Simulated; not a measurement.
# La2F2Al2, a composed functional: a self-consistent calculation at fixed positions

Program: an electronic-structure code (development build), plane waves with its own PAW datasets. The cell is a known structure type with other elements put in, at an estimated volume. It was generated, and needn't be a real material.

## Input

Lengths are in Å, energies in eV and positions fractional. Keys for the starting density, mixing and convergence are left out.

```yaml
crystal:
  lattice:
    - [2.119411, 3.670926, 0.0]
    - [-2.119411, 3.670926, 0.0]
    - [0.0, -2.447284, 7.049015]
  atoms:
    - { symbol: La, position: [0.24216, 0.24216, 0.72648] }
    - { symbol: La, position: [0.75784, 0.75784, 0.27352] }
    - { symbol: F, position: [0.36998, 0.36998, 0.10994] }
    - { symbol: F, position: [0.63002, 0.63002, 0.89006] }
    - { symbol: Al, position: [0.12227, 0.12227, 0.36681] }
    - { symbol: Al, position: [0.87773, 0.87773, 0.63319] }
kpoints:
  mp_grid: { grid: [5, 5, 3], shift: [0.0, 0.0, 0.0] }
magnetization:
  spin_polarized: false
scf:
  occupations: { method: cold, width: 0.0307 }
  lower_state_search: "off"
hamiltonian:
  pseudopotentials: { kind: paw }
  xc: { exchange: r2scan, correlation: pbe }
basis:
  ecutwfc: 500
```

## Result

- Free energy: -15224.4059 eV per cell, -2537.4010 eV per atom (its zero depends on the PAW datasets)
- Energy extrapolated to zero smearing: -15224.4057 eV per cell
- Valence electrons: 42
- k-points at the start of the run: 24
- Spin: not polarised

Electrons near each atom are the smooth valence density's integral over a sphere (radii in Å: La 1.40, F 0.96, Al 1.40). The spheres may overlap, only waves up to 11 Å⁻¹ are summed, and the values aren't ionic charges.

| Atom | Electrons |
|---|---|
| La 1 | 8.60 |
| La 2 | 8.60 |
| F 3 | 6.71 |
| F 4 | 6.71 |
| Al 5 | 2.72 |
| Al 6 | 2.72 |

Long-wave Fourier components of the smooth valence density, as its integral over the cell times exp(-iG·r), in electrons:

| h k l | d, Å | Re | Im |
|---|---|---|---|
| 0 0 1 | 7.049 | 4.55 | 0.00 |
| 0 1 0 | 3.617 | -6.11 | 0.00 |
| 1 0 0 | 3.617 | -6.11 | 0.00 |
| 1 1 -1 | 3.617 | -6.11 | 0.00 |
| 0 0 2 | 3.525 | -7.27 | 0.00 |
| 0 1 -1 | 3.468 | -10.7 | 0.00 |
| 1 0 -1 | 3.468 | -10.7 | 0.00 |
| 1 1 0 | 3.468 | -10.7 | 0.00 |
| 0 1 1 | 3.015 | -4.15 | 0.00 |
| 1 0 1 | 3.015 | -4.15 | 0.00 |
| 1 1 -2 | 3.015 | -4.15 | 0.00 |
| 0 1 -2 | 2.772 | 7.34 | 0.00 |
| 1 0 -2 | 2.772 | 7.34 | 0.00 |
| 1 1 1 | 2.772 | 7.34 | 0.00 |

This state isn't known to be the ground state.
